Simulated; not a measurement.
# Ti2Na2S4, r2SCAN: a self-consistent calculation at fixed positions

Program: an electronic-structure code (development build), plane waves with its own PAW datasets. The cell matches entry 1538532 of the Crystallography Open Database, at 0.966 times its volume per atom.

## Input

Lengths are in Å, energies in eV and positions fractional. Keys for the starting density, mixing and convergence are left out.

```yaml
crystal:
  lattice:
    - [1.71453225, 0.98988166, 6.78102696]
    - [-1.71453225, 0.98988166, 6.78102696]
    - [0.0, -3.95954642, 13.56205391]
  atoms:
    - { symbol: Ti, position: [0.0, 0.0, 0.0] }
    - { symbol: Ti, position: [0.0, 0.0, 0.5] }
    - { symbol: Na, position: [0.5, 0.5, 0.25] }
    - { symbol: Na, position: [0.5, 0.5, 0.75] }
    - { symbol: S, position: [0.274, 0.274, 0.137] }
    - { symbol: S, position: [0.274, 0.274, 0.637] }
    - { symbol: S, position: [0.726, 0.726, 0.363] }
    - { symbol: S, position: [0.726, 0.726, 0.863] }
kpoints:
  mp_grid: { grid: [6, 6, 3], shift: [0.0, 0.0, 0.0] }
magnetization:
  spin_polarized: true
scf:
  occupations: { method: fermi_dirac, width: 0.0282 }
hamiltonian:
  pseudopotentials: { kind: paw }
  xc: r2scan
basis:
  ecutwfc: 500
```

## Result

- Free energy: -11619.9569 eV per cell, -1452.4946 eV per atom (its zero depends on the PAW datasets)
- Energy extrapolated to zero smearing: -11619.9535 eV per cell
- Valence electrons: 66
- k-points at the start of the run: 34
- Spin: collinear
- Total spin moment of the cell: about 2.0 μB

Electrons near each atom are the smooth valence density's integral over a sphere (radii in Å: Ti 1.40, Na 1.40, S 1.32). The spheres may overlap, only waves up to 11 Å⁻¹ are summed, and the values aren't ionic charges. The spin moments are the program's own, from other spheres that don't overlap.

| Atom | Electrons | Spin moment, μB |
|---|---|---|
| Ti 1 | 11.56 | 0.64 |
| Ti 2 | 11.56 | 0.64 |
| Na 3 | 8.25 | 0.01 |
| Na 4 | 8.25 | 0.01 |
| S 5 | 5.67 | 0.00 |
| S 6 | 5.67 | 0.00 |
| S 7 | 5.67 | 0.00 |
| S 8 | 5.67 | 0.00 |

Long-wave Fourier components of the smooth valence density, as its integral over the cell times exp(-iG·r), in electrons:

| h k l | d, Å | Re | Im |
|---|---|---|---|
| 1 1 2 | 6.781 | 13.9 | 0.00 |
| 2 2 4 | 3.390 | 21.6 | 0.00 |
| 1 0 0 | 2.938 | -0.35 | 0.00 |
| 0 1 0 | 2.938 | -0.35 | 0.00 |
| 0 0 2 | 2.938 | -0.35 | 0.00 |
| 1 0 2 | 2.851 | 17.7 | 0.00 |
| 0 1 2 | 2.851 | 17.7 | 0.00 |
| 1 1 0 | 2.851 | 17.7 | 0.00 |
| 2 1 2 | 2.564 | 31.6 | 0.00 |
| 1 2 2 | 2.564 | 31.6 | 0.00 |
| 1 1 4 | 2.564 | 31.6 | 0.00 |
| 2 1 4 | 2.399 | -4.56 | 0.00 |
| 1 2 4 | 2.399 | -4.56 | 0.00 |
| 2 2 2 | 2.399 | -4.56 | 0.00 |

This state isn't known to be the ground state.
